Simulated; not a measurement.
# K2Zn2Lu2, r2SCAN: a self-consistent calculation at fixed positions

Program: an electronic-structure code (development build), plane waves with its own PAW datasets. The cell is a known structure type with other elements put in, at an estimated volume. It was generated, and needn't be a real material.

## Input

Lengths are in Å, energies in eV and positions fractional. Keys for the starting density, mixing and convergence are left out.

```yaml
crystal:
  lattice:
    - [4.356222, 0.0, 0.0]
    - [-2.178111, 3.772602, 0.0]
    - [0.0, 0.0, 10.53938]
  atoms:
    - { symbol: K, position: [0.0, 0.0, 0.0] }
    - { symbol: K, position: [0.0, 0.0, 0.5] }
    - { symbol: Zn, position: [0.3333, 0.6667, 0.75] }
    - { symbol: Zn, position: [0.6666, 0.3333, 0.25] }
    - { symbol: Lu, position: [0.3333, 0.6667, 0.25] }
    - { symbol: Lu, position: [0.6666, 0.3333, 0.75] }
kpoints:
  mp_grid: { grid: [5, 5, 2], shift: [0.0, 0.0, 0.0] }
magnetization:
  spin_polarized: false
scf:
  occupations: { method: gaussian, width: 0.0538 }
  lower_state_search: "off"
hamiltonian:
  pseudopotentials: { kind: paw }
  xc: r2scan
basis:
  ecutwfc: 500
```

## Result

- Free energy: -39219.6757 eV per cell, -6536.6126 eV per atom (its zero depends on the PAW datasets)
- Energy extrapolated to zero smearing: -39219.6740 eV per cell
- Valence electrons: 92
- k-points at the start of the run: 18
- Spin: not polarised

Electrons near each atom are the smooth valence density's integral over a sphere (radii in Å: K 1.40, Zn 1.40, Lu 1.40). The spheres may overlap, only waves up to 11 Å⁻¹ are summed, and the values aren't ionic charges.

| Atom | Electrons |
|---|---|
| K 1 | 7.88 |
| K 2 | 7.88 |
| Zn 3 | 11.61 |
| Zn 4 | 11.61 |
| Lu 5 | 23.01 |
| Lu 6 | 23.01 |

Long-wave Fourier components of the smooth valence density, as its integral over the cell times exp(-iG·r), in electrons:

| h k l | d, Å | Re | Im |
|---|---|---|---|
| 0 0 2 | 5.270 | -50.2 | 0.00 |
| 0 1 0 | 3.773 | -16.6 | 0.00 |
| 1 0 0 | 3.773 | -16.6 | -0.01 |
| 1 -1 0 | 3.773 | -16.6 | -0.01 |
| 0 1 1 | 3.552 | 16.2 | 0.00 |
| 0 1 -1 | 3.552 | -16.2 | 0.00 |
| 1 0 1 | 3.552 | -16.2 | -0.01 |
| 1 0 -1 | 3.552 | 16.2 | 0.01 |
| 1 -1 1 | 3.552 | 16.2 | 0.01 |
| 1 -1 -1 | 3.552 | -16.2 | -0.01 |
| 0 1 2 | 3.067 | 36.2 | 0.00 |
| 0 1 -2 | 3.067 | 36.2 | 0.00 |
| 1 0 2 | 3.067 | 36.2 | 0.01 |
| 1 0 -2 | 3.067 | 36.2 | 0.01 |

This state isn't known to be the ground state.
